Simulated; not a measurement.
# Rh2O4, PBEsol +U: a self-consistent calculation at fixed positions

Program: an electronic-structure code (development build), plane waves with its own PAW datasets. The cell is a known structure type with other elements put in, at an estimated volume. It was generated, and needn't be a real material.

## Input

Lengths are in Å, energies in eV and positions fractional. Keys for the starting density, mixing and convergence are left out.

```yaml
crystal:
  lattice:
    - [4.62233091, 0.0, 0.0]
    - [0.0, 4.62233091, 0.0]
    - [0.0, 0.0, 3.03849697]
  atoms:
    - { symbol: Rh, position: [0.0, 0.0, 0.0], spin: 5.0 }
    - { symbol: Rh, position: [0.5, 0.5, 0.5], spin: -5.0 }
    - { symbol: O, position: [0.304, 0.304, 0.0] }
    - { symbol: O, position: [0.696, 0.696, 0.0] }
    - { symbol: O, position: [0.804, 0.196, 0.5] }
    - { symbol: O, position: [0.196, 0.804, 0.5] }
kpoints:
  mp_grid: { grid: [4, 4, 6], shift: [0.5, 0.5, 0.0] }
magnetization:
  spin_polarized: true
scf:
  occupations: { method: fermi_dirac, width: 0.0752 }
hamiltonian:
  pseudopotentials: { kind: paw }
  xc: pbesol
  hubbard:
    projectors: all-electron-ortho-atomic
    sites: [{ species: Rh, l: d, u_eff: 2.16 }]
basis:
  ecutwfc: 420
```

## Result

- Free energy: -14912.5941 eV per cell, -2485.4323 eV per atom (its zero depends on the PAW datasets)
- Energy extrapolated to zero smearing: -14912.5620 eV per cell
- Valence electrons: 58
- k-points at the start of the run: 24
- Spin: collinear
- Total spin moment of the cell: about -0.8 μB

Electrons near each atom are the smooth valence density's integral over a sphere (radii in Å: Rh 1.40, O 0.95). The spheres may overlap, only waves up to 11 Å⁻¹ are summed, and the values aren't ionic charges. The spin moments are the program's own, from other spheres that don't overlap.

| Atom | Electrons | Spin moment, μB |
|---|---|---|
| Rh 1 | 16.85 | -0.17 |
| Rh 2 | 16.85 | -0.17 |
| O 3 | 5.65 | -0.09 |
| O 4 | 5.65 | -0.09 |
| O 5 | 5.65 | -0.09 |
| O 6 | 5.65 | -0.09 |

Long-wave Fourier components of the smooth valence density, as its integral over the cell times exp(-iG·r), in electrons:

| h k l | d, Å | Re | Im |
|---|---|---|---|
| 1 1 0 | 3.268 | 24.4 | 0.00 |
| 1 -1 0 | 3.268 | 24.4 | 0.00 |
| 0 1 1 | 2.539 | 12.9 | 0.00 |
| 0 1 -1 | 2.539 | 12.9 | 0.00 |
| 1 0 1 | 2.539 | 12.9 | 0.00 |
| 1 0 -1 | 2.539 | 12.9 | 0.00 |
| 0 2 0 | 2.311 | 5.33 | 0.00 |
| 2 0 0 | 2.311 | 5.33 | 0.00 |
| 1 1 1 | 2.225 | -12.0 | 0.00 |
| 1 1 -1 | 2.225 | -12.0 | 0.00 |
| 1 -1 1 | 2.225 | 12.0 | 0.00 |
| 1 -1 -1 | 2.225 | 12.0 | 0.00 |
| 1 2 0 | 2.067 | 7.36 | 0.00 |
| 1 -2 0 | 2.067 | -7.36 | 0.00 |

This state isn't known to be the ground state.
